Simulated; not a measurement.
# Na4Be4H12, PBE: a self-consistent calculation at fixed positions

Program: an electronic-structure code (development build), plane waves with its own PAW datasets. The cell is disordered. It was generated, and needn't be a real material.

## Input

Lengths are in Å, energies in eV and positions fractional. Keys for the starting density, mixing and convergence are left out.

```yaml
crystal:
  lattice:
    - [5.121235, -0.064864, 1.13775]
    - [-1.071644, 5.799924, -0.662844]
    - [-0.240091, -1.611668, 5.448585]
  atoms:
    - { symbol: Na, position: [0.508118, 0.639912, 0.785481] }
    - { symbol: Na, position: [0.116218, 0.975694, 0.078211] }
    - { symbol: Na, position: [0.430059, 0.024914, 0.504244] }
    - { symbol: Na, position: [0.676921, 0.208683, 0.000789] }
    - { symbol: Be, position: [0.633106, 0.633541, 0.331846] }
    - { symbol: Be, position: [0.168299, 0.311574, 0.893599] }
    - { symbol: Be, position: [0.036463, 0.227333, 0.542828] }
    - { symbol: Be, position: [0.93849, 0.536379, 0.829952] }
    - { symbol: H, position: [0.922999, 0.803411, 0.33848] }
    - { symbol: H, position: [0.897348, 0.5781, 0.135148] }
    - { symbol: H, position: [0.166201, 0.671436, 0.658328] }
    - { symbol: H, position: [0.835164, 0.572099, 0.512879] }
    - { symbol: H, position: [0.814636, 0.208609, 0.362574] }
    - { symbol: H, position: [0.74959, 0.314875, 0.603055] }
    - { symbol: H, position: [0.137533, 0.357545, 0.279262] }
    - { symbol: H, position: [0.361792, 0.435537, 0.315609] }
    - { symbol: H, position: [0.771875, 0.702376, 0.08254] }
    - { symbol: H, position: [0.920861, 0.403297, 0.34918] }
    - { symbol: H, position: [0.704429, 0.903379, 0.09319] }
    - { symbol: H, position: [0.796986, 0.029808, 0.612142] }
kpoints:
  mp_grid: { grid: [4, 4, 4], shift: [0.0, 0.5, 0.0] }
magnetization:
  spin_polarized: false
scf:
  occupations: { method: fermi_dirac, width: 0.013 }
  lower_state_search: "off"
hamiltonian:
  pseudopotentials: { kind: paw }
  xc: pbe
basis:
  ecutwfc: 420
```

## Result

- Free energy: -6492.7780 eV per cell, -324.6389 eV per atom (its zero depends on the PAW datasets)
- Energy extrapolated to zero smearing: -6492.7772 eV per cell
- Valence electrons: 56
- k-points at the start of the run: 32
- Spin: not polarised

Electrons near each atom are the smooth valence density's integral over a sphere (radii in Å: Na 1.40, Be 1.31, H 0.66). The spheres may overlap, only waves up to 11 Å⁻¹ are summed, and the values aren't ionic charges.

| Atom | Electrons |
|---|---|
| Na 1 | 8.55 |
| Na 2 | 8.58 |
| Na 3 | 8.51 |
| Na 4 | 8.57 |
| Be 5 | 2.02 |
| Be 6 | 1.76 |
| Be 7 | 2.20 |
| Be 8 | 2.28 |
| H 9 | 0.64 |
| H 10 | 0.65 |
| H 11 | 0.61 |
| H 12 | 0.64 |
| H 13 | 0.68 |
| H 14 | 0.66 |
| H 15 | 0.64 |
| H 16 | 0.63 |
| H 17 | 0.67 |
| H 18 | 0.63 |
| H 19 | 0.63 |
| H 20 | 0.63 |

Long-wave Fourier components of the smooth valence density, as its integral over the cell times exp(-iG·r), in electrons:

| h k l | d, Å | Re | Im |
|---|---|---|---|
| 0 1 0 | 5.426 | 7.57 | -2.56 |
| 0 0 1 | 5.243 | 5.66 | 2.16 |
| 1 0 0 | 5.101 | -6.66 | 3.11 |
| 0 1 -1 | 4.687 | 4.31 | 5.16 |
| 1 -1 0 | 4.061 | -3.31 | -4.13 |
| 1 -1 1 | 3.930 | -2.36 | -1.75 |
| 1 0 1 | 3.853 | 4.49 | -4.70 |
| 1 0 -1 | 3.487 | 6.18 | 13.4 |
| 1 1 0 | 3.447 | 5.57 | -6.81 |
| 0 1 1 | 3.241 | -3.60 | -8.27 |
| 1 1 -1 | 3.114 | 11.1 | 0.01 |
| 0 2 -1 | 2.856 | -14.8 | 3.28 |
| 1 -1 -1 | 2.781 | 11.2 | -1.61 |
| 0 1 -2 | 2.776 | 16.2 | -2.13 |

This state isn't known to be the ground state.
